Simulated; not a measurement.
# Fe2Ni4S8, PBE: a self-consistent calculation at fixed positions

Program: an electronic-structure code (development build), plane waves with its own PAW datasets. The cell is strained, with displaced atoms. It was generated, and needn't be a real material.

## Input

Lengths are in Å, energies in eV and positions fractional. Keys for the starting density, mixing and convergence are left out.

```yaml
crystal:
  lattice:
    - [-0.083351, 4.767896, 4.624396]
    - [4.783024, -0.150962, 4.692007]
    - [4.63847, 4.690952, -0.006408]
  atoms:
    - { symbol: Fe, position: [0.128694, 0.11152, 0.13393] }
    - { symbol: Fe, position: [0.884236, 0.871339, 0.87865] }
    - { symbol: Ni, position: [0.481606, 0.5142, 0.520845] }
    - { symbol: Ni, position: [0.981635, 0.51015, 0.486147] }
    - { symbol: Ni, position: [0.481919, 0.496424, 0.999014] }
    - { symbol: Ni, position: [0.4984, 0.016867, 0.494904] }
    - { symbol: S, position: [0.253372, 0.268741, 0.248378] }
    - { symbol: S, position: [0.30308, 0.727022, 0.738415] }
    - { symbol: S, position: [0.276118, 0.237336, 0.731827] }
    - { symbol: S, position: [0.741651, 0.267803, 0.74596] }
    - { symbol: S, position: [0.724846, 0.271354, 0.26687] }
    - { symbol: S, position: [0.729549, 0.749047, 0.743384] }
    - { symbol: S, position: [0.29276, 0.707447, 0.263427] }
    - { symbol: S, position: [0.751905, 0.736191, 0.273088] }
kpoints:
  mp_grid: { grid: [3, 3, 4], shift: [0.5, 0.5, 0.0] }
magnetization:
  spin_polarized: false
scf:
  occupations: { method: fermi_dirac }
  lower_state_search: "off"
hamiltonian:
  pseudopotentials: { kind: paw }
  xc: pbe
basis:
  ecutwfc: 420
```

## Result

- Free energy: -39540.2116 eV per cell, -2824.3008 eV per atom (its zero depends on the PAW datasets)
- Energy extrapolated to zero smearing: -39540.0532 eV per cell
- Valence electrons: 152
- k-points at the start of the run: 19
- Spin: not polarised

Electrons near each atom are the smooth valence density's integral over a sphere (radii in Å: Fe 1.40, Ni 1.38, S 1.32). The spheres may overlap, only waves up to 11 Å⁻¹ are summed, and the values aren't ionic charges.

| Atom | Electrons |
|---|---|
| Fe 1 | 16.06 |
| Fe 2 | 15.99 |
| Ni 3 | 18.41 |
| Ni 4 | 18.01 |
| Ni 5 | 18.30 |
| Ni 6 | 18.09 |
| S 7 | 5.58 |
| S 8 | 5.69 |
| S 9 | 5.48 |
| S 10 | 5.45 |
| S 11 | 5.41 |
| S 12 | 5.41 |
| S 13 | 5.48 |
| S 14 | 5.58 |

Long-wave Fourier components of the smooth valence density, as its integral over the cell times exp(-iG·r), in electrons:

| h k l | d, Å | Re | Im |
|---|---|---|---|
| 0 1 0 | 5.609 | -15.6 | 1.40 |
| 1 0 0 | 5.503 | -17.2 | -2.46 |
| 0 0 1 | 5.389 | -15.2 | -0.44 |
| 1 1 1 | 5.380 | 14.6 | 5.74 |
| 1 0 1 | 4.800 | 0.57 | -5.97 |
| 0 1 1 | 4.748 | 0.14 | -1.05 |
| 1 1 0 | 4.661 | 1.23 | 2.40 |
| 1 -1 0 | 3.459 | 25.1 | -1.02 |
| 0 1 -1 | 3.370 | 24.3 | 0.82 |
| 1 2 1 | 3.347 | -24.4 | -9.12 |
| 2 1 1 | 3.319 | -24.2 | 3.53 |
| 1 0 -1 | 3.306 | 24.0 | 1.74 |
| 1 1 2 | 3.298 | -24.2 | -1.04 |
| 1 -1 1 | 2.938 | 41.6 | 3.56 |

This state isn't known to be the ground state.
